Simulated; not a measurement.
# Nd2O2Cl2, a composed functional: a self-consistent calculation at fixed positions

Program: an electronic-structure code (development build), plane waves with its own PAW datasets. The cell is disordered. It was generated, and needn't be a real material.

## Input

Lengths are in Å, energies in eV and positions fractional. Keys for the starting density, mixing and convergence are left out.

```yaml
crystal:
  lattice:
    - [3.936734, -0.286977, -0.128931]
    - [0.361196, 5.67535, -0.295665]
    - [0.157568, -0.368846, 5.542285]
  atoms:
    - { symbol: Nd, position: [0.671, 0.050411, 0.00662] }
    - { symbol: Nd, position: [0.142436, 0.827891, 0.479174] }
    - { symbol: O, position: [0.169999, 0.726861, 0.944905] }
    - { symbol: O, position: [0.652783, 0.516467, 0.947876] }
    - { symbol: Cl, position: [0.133319, 0.377926, 0.798877] }
    - { symbol: Cl, position: [0.176696, 0.319147, 0.318812] }
kpoints:
  mp_grid: { grid: [5, 3, 3], shift: [0.5, 0.5, 0.0] }
magnetization:
  spin_polarized: false
scf:
  occupations: { method: fermi_dirac }
  lower_state_search: standard
hamiltonian:
  pseudopotentials: { kind: paw }
  xc: { exchange: r2scan, correlation: pbe }
basis:
  ecutwfc: 500
```

## Result

- Free energy: -17987.0288 eV per cell, -2997.8381 eV per atom (its zero depends on the PAW datasets)
- Energy extrapolated to zero smearing: -17986.6663 eV per cell
- Valence electrons: 54
- k-points at the start of the run: 23
- Spin: not polarised

Electrons near each atom are the smooth valence density's integral over a sphere (radii in Å: Nd 1.40, O 0.95, Cl 1.28). The spheres may overlap, only waves up to 11 Å⁻¹ are summed, and the values aren't ionic charges.

| Atom | Electrons |
|---|---|
| Nd 1 | 11.41 |
| Nd 2 | 11.42 |
| O 3 | 5.53 |
| O 4 | 5.38 |
| Cl 5 | 6.25 |
| Cl 6 | 6.32 |

Long-wave Fourier components of the smooth valence density, as its integral over the cell times exp(-iG·r), in electrons:

| h k l | d, Å | Re | Im |
|---|---|---|---|
| 0 1 0 | 5.656 | 2.40 | 3.00 |
| 0 0 1 | 5.519 | 10.0 | 2.10 |
| 0 1 -1 | 4.202 | 0.33 | -0.15 |
| 1 0 0 | 3.949 | 6.02 | -7.10 |
| 0 1 1 | 3.739 | -3.41 | -7.68 |
| 1 -1 0 | 3.249 | -6.68 | 0.04 |
| 1 1 0 | 3.227 | 4.07 | 7.11 |
| 1 0 -1 | 3.212 | -7.31 | 11.6 |
| 1 0 1 | 3.211 | -8.83 | 12.3 |
| 1 -1 1 | 2.885 | -3.79 | 3.49 |
| 1 1 -1 | 2.870 | -1.92 | 2.81 |
| 0 2 0 | 2.828 | -0.64 | 5.27 |
| 0 0 2 | 2.760 | 13.6 | 10.2 |
| 1 -1 -1 | 2.722 | -3.99 | 6.21 |

This state isn't known to be the ground state.
